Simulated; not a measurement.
# UB12, PBE +U: a self-consistent calculation at fixed positions

Program: an electronic-structure code (development build), plane waves with its own PAW datasets. The cell matches entry 1008115 of the Crystallography Open Database, at 1.016 times its volume per atom.

## Input

Lengths are in Å, energies in eV and positions fractional. Keys for the starting density, mixing and convergence are left out.

```yaml
crystal:
  lattice:
    - [0.0, 3.75378743, 3.75378743]
    - [3.75378743, 0.0, 3.75378743]
    - [3.75378743, 3.75378743, 0.0]
  symmetry: { detect: false, time_reversal: true }
  atoms:
    - { symbol: U, position: [0.0, 0.0, 0.0], spin: 2.0 }
    - { symbol: B, position: [0.832, 0.5, 0.5] }
    - { symbol: B, position: [0.832, 0.5, 0.168] }
    - { symbol: B, position: [0.5, 0.832, 0.168] }
    - { symbol: B, position: [0.5, 0.832, 0.5] }
    - { symbol: B, position: [0.168, 0.5, 0.5] }
    - { symbol: B, position: [0.5, 0.168, 0.5] }
    - { symbol: B, position: [0.5, 0.168, 0.832] }
    - { symbol: B, position: [0.168, 0.5, 0.832] }
    - { symbol: B, position: [0.168, 0.832, 0.5] }
    - { symbol: B, position: [0.5, 0.5, 0.832] }
    - { symbol: B, position: [0.5, 0.5, 0.168] }
    - { symbol: B, position: [0.832, 0.168, 0.5] }
kpoints:
  mp_grid: { grid: [4, 4, 4], shift: [0.0, 0.0, 0.0] }
magnetization:
  spin_polarized: true
scf:
  occupations: { method: fermi_dirac, width: 0.0878 }
  lower_state_search: standard
hamiltonian:
  pseudopotentials: { kind: paw }
  xc: pbe
  hubbard:
    projectors: all-electron-ortho-atomic
    sites: [{ species: U, l: f, u_eff: 6.8 }]
basis:
  ecutwfc: 420
```

## Result

- Free energy: -15961.1515 eV per cell, -1227.7809 eV per atom (its zero depends on the PAW datasets)
- Energy extrapolated to zero smearing: -15961.1397 eV per cell
- Valence electrons: 50
- k-points at the start of the run: 36
- Spin: collinear
- Total spin moment of the cell: about 2.1 μB

Electrons near each atom are the smooth valence density's integral over a sphere (radii in Å: U 1.40, B 1.15). The spheres may overlap, only waves up to 11 Å⁻¹ are summed, and the values aren't ionic charges. The spin moments are the program's own, from other spheres that don't overlap.

| Atom | Electrons | Spin moment, μB |
|---|---|---|
| U 1 | 10.91 | 1.88 |
| B 2 | 3.50 | 0.00 |
| B 3 | 3.50 | 0.00 |
| B 4 | 3.50 | 0.00 |
| B 5 | 3.50 | 0.00 |
| B 6 | 3.50 | 0.00 |
| B 7 | 3.50 | 0.00 |
| B 8 | 3.50 | 0.00 |
| B 9 | 3.50 | 0.00 |
| B 10 | 3.50 | 0.00 |
| B 11 | 3.50 | 0.00 |
| B 12 | 3.50 | 0.00 |
| B 13 | 3.50 | 0.00 |

Eigenvalues of the Hubbard occupation matrices (spin up; spin down):

- U 1 5f: 0.03 0.03 0.05 0.06 0.06 0.97 0.99; 0.00 0.02 0.02 0.02 0.04 0.04 0.04

Long-wave Fourier components of the smooth valence density, as the integral over the cell of the density times exp(-iG·r), in electrons:

| h k l | d, Å | Re | Im |
|---|---|---|---|
| 0 1 0 | 4.335 | 2.27 | 0.00 |
| 1 0 0 | 4.335 | 2.27 | 0.00 |
| 0 0 1 | 4.335 | 2.27 | 0.00 |
| 1 1 1 | 4.335 | 2.27 | 0.00 |
| 1 1 0 | 3.754 | 7.39 | 0.00 |
| 0 1 1 | 3.754 | 7.39 | 0.00 |
| 1 0 1 | 3.754 | 7.40 | 0.00 |
| 0 1 -1 | 2.654 | 0.82 | 0.00 |
| 1 0 -1 | 2.654 | 0.80 | 0.00 |
| 1 -1 0 | 2.654 | 0.82 | 0.00 |
| 1 2 1 | 2.654 | 0.82 | 0.00 |
| 2 1 1 | 2.654 | 0.80 | 0.00 |
| 1 1 2 | 2.654 | 0.80 | 0.00 |
| 0 2 1 | 2.264 | 5.36 | 0.00 |

This state isn't known to be the ground state. An open f shell has many self-consistent states, and a run often ends in a higher one.
